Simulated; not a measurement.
# Na6S8Sb2, r2SCAN: a self-consistent calculation at fixed positions

Program: an electronic-structure code (development build), plane waves with its own PAW datasets. The cell is strained, with displaced atoms. It was generated, and needn't be a real material.

## Input

Lengths are in Å, energies in eV and positions fractional. Keys for the starting density, mixing and convergence are left out.

```yaml
crystal:
  lattice:
    - [7.219801, -0.004917, 0.083815]
    - [-0.004917, 7.225426, -0.048047]
    - [0.085269, -0.04888, 7.332628]
  atoms:
    - { symbol: Na, position: [0.985651, 0.503465, 0.056088] }
    - { symbol: Na, position: [0.49711, 0.003981, 0.947126] }
    - { symbol: Na, position: [0.497242, 0.98703, 0.44326] }
    - { symbol: Na, position: [0.999865, 0.501876, 0.554059] }
    - { symbol: Na, position: [0.995556, 0.003402, 0.49776] }
    - { symbol: Na, position: [0.494496, 0.515013, 0.991136] }
    - { symbol: S, position: [0.206779, 0.17238, 0.183873] }
    - { symbol: S, position: [0.165223, 0.785019, 0.816222] }
    - { symbol: S, position: [0.783051, 0.832075, 0.180117] }
    - { symbol: S, position: [0.839256, 0.2054, 0.817106] }
    - { symbol: S, position: [0.711272, 0.332421, 0.314936] }
    - { symbol: S, position: [0.666815, 0.696337, 0.676062] }
    - { symbol: S, position: [0.303573, 0.654653, 0.318724] }
    - { symbol: S, position: [0.33253, 0.293736, 0.670481] }
    - { symbol: Sb, position: [0.004522, 0.00781, 0.007023] }
    - { symbol: Sb, position: [0.512218, 0.494798, 0.521395] }
kpoints:
  mp_grid: { grid: [3, 3, 3], shift: [0.5, 0.0, 0.0] }
magnetization:
  spin_polarized: false
scf:
  occupations: { method: gaussian, width: 0.0354 }
  lower_state_search: "off"
hamiltonian:
  pseudopotentials: { kind: paw }
  xc: r2scan
basis:
  ecutwfc: 500
```

## Result

- Free energy: -29190.8165 eV per cell, -1824.4260 eV per atom (its zero depends on the PAW datasets)
- Energy extrapolated to zero smearing: -29190.8165 eV per cell
- Valence electrons: 132
- k-points at the start of the run: 14
- Spin: not polarised

Electrons near each atom are the smooth valence density's integral over a sphere (radii in Å: Na 1.40, S 1.32, Sb 1.40). The spheres may overlap, only waves up to 11 Å⁻¹ are summed, and the values aren't ionic charges.

| Atom | Electrons |
|---|---|
| Na 1 | 8.20 |
| Na 2 | 8.18 |
| Na 3 | 8.19 |
| Na 4 | 8.21 |
| Na 5 | 8.16 |
| Na 6 | 8.17 |
| S 7 | 5.36 |
| S 8 | 5.30 |
| S 9 | 5.31 |
| S 10 | 5.34 |
| S 11 | 5.33 |
| S 12 | 5.51 |
| S 13 | 5.30 |
| S 14 | 5.43 |
| Sb 15 | 13.27 |
| Sb 16 | 13.50 |

Long-wave Fourier components of the smooth valence density, as the integral over the cell of the density times exp(-iG·r), in electrons:

| h k l | d, Å | Re | Im |
|---|---|---|---|
| 0 0 1 | 7.331 | -0.41 | 0.90 |
| 0 1 0 | 7.225 | -1.13 | -0.02 |
| 1 0 0 | 7.218 | -0.26 | 1.16 |
| 1 0 1 | 5.204 | 14.6 | -2.58 |
| 0 1 -1 | 5.180 | 14.6 | 2.93 |
| 0 1 1 | 5.112 | 14.3 | -2.41 |
| 1 -1 0 | 5.109 | 13.5 | 0.50 |
| 1 1 0 | 5.104 | 12.9 | -3.24 |
| 1 0 -1 | 5.085 | 13.7 | 1.01 |
| 1 -1 1 | 4.243 | 0.41 | 1.87 |
| 1 1 1 | 4.202 | -0.53 | 1.42 |
| 1 1 -1 | 4.175 | 0.49 | -2.64 |
| 1 -1 -1 | 4.142 | -1.25 | -0.45 |
| 0 0 2 | 3.665 | 37.9 | -3.13 |

This state isn't known to be the ground state.
